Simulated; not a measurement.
# Mn2O6Pb2, PBE +U: a self-consistent calculation at fixed positions

Program: an electronic-structure code (development build), plane waves with its own PAW datasets. The cell is a known structure type with other elements put in, at an estimated volume. It was generated, and needn't be a real material.

## Input

Lengths are in Å, energies in eV and positions fractional. Keys for the starting density, mixing and convergence are left out.

```yaml
crystal:
  lattice:
    - [0.0, 3.74179473, 3.74179473]
    - [3.74179473, 0.0, 3.74179473]
    - [3.74179473, 3.74179473, 0.0]
  atoms:
    - { symbol: Mn, position: [0.0, 0.0, 0.0], spin: 3.0 }
    - { symbol: Mn, position: [0.5, 0.5, 0.5], spin: -3.0 }
    - { symbol: O, position: [0.75, 0.25, 0.25] }
    - { symbol: O, position: [0.25, 0.75, 0.75] }
    - { symbol: O, position: [0.25, 0.75, 0.25] }
    - { symbol: O, position: [0.75, 0.25, 0.75] }
    - { symbol: O, position: [0.25, 0.25, 0.75] }
    - { symbol: O, position: [0.75, 0.75, 0.25] }
    - { symbol: Pb, position: [0.25, 0.25, 0.25] }
    - { symbol: Pb, position: [0.75, 0.75, 0.75] }
kpoints:
  mp_grid: { grid: [4, 4, 4], shift: [0.0, 0.0, 0.0] }
magnetization:
  spin_polarized: true
scf:
  occupations: { method: fermi_dirac }
hamiltonian:
  pseudopotentials: { kind: paw }
  xc: pbe
  hubbard:
    projectors: all-electron-ortho-atomic
    sites: [{ species: Mn, l: d, u_eff: 3.09 }]
basis:
  ecutwfc: 420
```

## Result

- Free energy: -35008.8622 eV per cell, -3500.8862 eV per atom (its zero depends on the PAW datasets)
- Energy extrapolated to zero smearing: -35008.8380 eV per cell
- Valence electrons: 94
- k-points at the start of the run: 8
- Spin: collinear
- Total spin moment of the cell: about 0.0 μB

Electrons near each atom are the smooth valence density's integral over a sphere (radii in Å: Mn 1.40, O 0.95, Pb 1.40). The spheres may overlap, only waves up to 11 Å⁻¹ are summed, and the values aren't ionic charges. The spin moments are the program's own, from other spheres that don't overlap.

| Atom | Electrons | Spin moment, μB |
|---|---|---|
| Mn 1 | 16.13 | 2.38 |
| Mn 2 | 16.13 | -2.38 |
| O 3 | 5.75 | 0.00 |
| O 4 | 5.75 | 0.00 |
| O 5 | 5.75 | 0.00 |
| O 6 | 5.75 | 0.00 |
| O 7 | 5.75 | 0.00 |
| O 8 | 5.75 | 0.00 |
| Pb 9 | 11.91 | 0.00 |
| Pb 10 | 11.91 | 0.00 |

Long-wave Fourier components of the smooth valence density, as the integral over the cell of the density times exp(-iG·r), in electrons:

| h k l | d, Å | Re | Im |
|---|---|---|---|
| 0 1 1 | 3.742 | 14.7 | 0.00 |
| 1 0 1 | 3.742 | 14.7 | 0.00 |
| 1 1 0 | 3.742 | 14.7 | 0.00 |
| 0 1 -1 | 2.646 | 23.5 | 0.00 |
| 1 0 -1 | 2.646 | 23.5 | 0.00 |
| 1 1 2 | 2.646 | 23.5 | 0.00 |
| 1 -1 0 | 2.646 | 23.5 | 0.00 |
| 1 2 1 | 2.646 | 23.5 | 0.00 |
| 2 1 1 | 2.646 | 23.5 | 0.00 |
| 0 0 2 | 2.160 | -13.9 | 0.00 |
| 0 2 0 | 2.160 | -13.9 | 0.00 |
| 2 0 0 | 2.160 | -13.9 | 0.00 |
| 2 2 2 | 2.160 | -13.9 | 0.00 |
| 0 2 2 | 1.871 | 37.9 | 0.00 |

This state isn't known to be the ground state.
